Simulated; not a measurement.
# Cu2Br2, r2SCAN: a self-consistent calculation at fixed positions

Program: an electronic-structure code (development build), plane waves with its own PAW datasets. The cell matches entry 9008864 of the Crystallography Open Database, at 1.022 times its volume per atom.

## Input

Lengths are in Å, energies in eV and positions fractional. Keys for the starting density, mixing and convergence are left out.

```yaml
crystal:
  lattice:
    - [2.045042, 3.542114, 0.0]
    - [-2.045042, 3.542114, 0.0]
    - [0.0, 0.0, 6.709351]
  atoms:
    - { symbol: Cu, position: [0.33333, 0.33334, 0.0] }
    - { symbol: Cu, position: [0.66666, 0.66667, 0.5] }
    - { symbol: Br, position: [0.33333, 0.33334, 0.385] }
    - { symbol: Br, position: [0.66666, 0.66667, 0.885] }
kpoints:
  mp_grid: { grid: [5, 5, 3], shift: [0.0, 0.0, 0.5] }
magnetization:
  spin_polarized: false
scf:
  occupations: { method: cold, width: 0.0115 }
  lower_state_search: "off"
hamiltonian:
  pseudopotentials: { kind: paw }
  xc: r2scan
basis:
  ecutwfc: 500
```

## Result

- Free energy: -18849.4323 eV per cell, -4712.3581 eV per atom (its zero depends on the PAW datasets)
- Energy extrapolated to zero smearing: -18849.4323 eV per cell
- Valence electrons: 52
- k-points at the start of the run: 10
- Spin: not polarised

Electrons near each atom are the smooth valence density's integral over a sphere (radii in Å: Cu 1.40, Br 1.40). The spheres may overlap, only waves up to 11 Å⁻¹ are summed, and the values aren't ionic charges.

| Atom | Electrons |
|---|---|
| Cu 1 | 18.33 |
| Cu 2 | 18.33 |
| Br 3 | 6.20 |
| Br 4 | 6.20 |

Long-wave Fourier components of the smooth valence density, as its integral over the cell times exp(-iG·r), in electrons:

| h k l | d, Å | Re | Im |
|---|---|---|---|
| 0 1 0 | 3.542 | -19.3 | 0.00 |
| 1 1 0 | 3.542 | -19.3 | 0.00 |
| 1 0 0 | 3.542 | -19.3 | 0.00 |
| 0 0 2 | 3.355 | 31.4 | 6.78 |
| 0 1 1 | 3.132 | -3.50 | -21.8 |
| 0 1 -1 | 3.132 | 3.50 | -21.8 |
| 1 0 1 | 3.132 | -3.50 | -21.8 |
| 1 0 -1 | 3.132 | 3.50 | -21.8 |
| 1 1 1 | 3.132 | 3.50 | 21.8 |
| 1 1 -1 | 3.132 | -3.50 | 21.8 |
| 0 1 2 | 2.436 | -13.4 | -1.71 |
| 0 1 -2 | 2.436 | -13.4 | 1.71 |
| 1 1 2 | 2.436 | -13.4 | -1.71 |
| 1 1 -2 | 2.436 | -13.4 | 1.71 |

This state isn't known to be the ground state.
